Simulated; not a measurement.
# Li2Mn2O4, a composed functional: a self-consistent calculation at fixed positions

Program: an electronic-structure code (development build), plane waves with its own PAW datasets. The cell matches entry 1513880 of the Crystallography Open Database, at 1.046 times its volume per atom.

## Input

Lengths are in Å, energies in eV and positions fractional. Keys for the starting density, mixing and convergence are left out.

```yaml
crystal:
  lattice:
    - [2.846305, 0.0, 0.0]
    - [0.0, 5.844874, 0.0]
    - [0.0, 0.0, 4.64504]
  atoms:
    - { symbol: Li, position: [0.0, 0.5, 0.0] }
    - { symbol: Li, position: [0.5, 0.75, 0.5] }
    - { symbol: Mn, position: [0.0, 0.0, 0.0] }
    - { symbol: Mn, position: [0.5, 0.25, 0.5] }
    - { symbol: O, position: [0.0, 0.46, 0.5] }
    - { symbol: O, position: [0.5, 0.21, 0.0] }
    - { symbol: O, position: [0.5, 0.79, 0.0] }
    - { symbol: O, position: [0.0, 0.04, 0.5] }
kpoints:
  mp_grid: { grid: [6, 3, 4], shift: [0.0, 0.0, 0.5] }
magnetization:
  spin_polarized: false
scf:
  occupations: { method: fermi_dirac, width: 0.0321 }
  lower_state_search: "off"
hamiltonian:
  pseudopotentials: { kind: paw }
  xc: { exchange: { pbe: 0.12, rpw86: 0.88 }, correlation: pbe }
basis:
  ecutwfc: 420
```

## Result

- Free energy: -10544.0298 eV per cell, -1318.0037 eV per atom (its zero depends on the PAW datasets)
- Energy extrapolated to zero smearing: -10544.0160 eV per cell
- Valence electrons: 60
- k-points at the start of the run: 16
- Spin: not polarised

Electrons near each atom are the smooth valence density's integral over a sphere (radii in Å: Li 1.40, Mn 1.40, O 0.95). The spheres may overlap, only waves up to 11 Å⁻¹ are summed, and the values aren't ionic charges.

| Atom | Electrons |
|---|---|
| Li 1 | 2.87 |
| Li 2 | 2.87 |
| Mn 3 | 15.55 |
| Mn 4 | 15.55 |
| O 5 | 5.71 |
| O 6 | 5.72 |
| O 7 | 5.71 |
| O 8 | 5.72 |

Long-wave Fourier components of the smooth valence density, as its integral over the cell times exp(-iG·r), in electrons:

| h k l | d, Å | Re | Im |
|---|---|---|---|
| 0 1 0 | 5.845 | 13.6 | -13.6 |
| 0 1 1 | 3.636 | 11.9 | 11.9 |
| 0 1 -1 | 3.636 | 11.9 | 11.9 |
| 0 2 0 | 2.922 | 0.00 | 0.06 |
| 1 1 0 | 2.559 | 5.61 | 5.61 |
| 1 -1 0 | 2.559 | 5.61 | -5.61 |
| 0 2 1 | 2.474 | 7.92 | 0.00 |
| 0 2 -1 | 2.474 | 7.92 | 0.00 |
| 1 0 1 | 2.427 | 6.04 | 0.00 |
| 1 0 -1 | 2.427 | 6.04 | 0.00 |
| 0 0 2 | 2.322 | 35.0 | 0.00 |
| 1 1 1 | 2.241 | 5.08 | -5.08 |
| 1 1 -1 | 2.241 | 5.08 | -5.08 |
| 1 -1 1 | 2.241 | 5.08 | 5.08 |

This state isn't known to be the ground state.
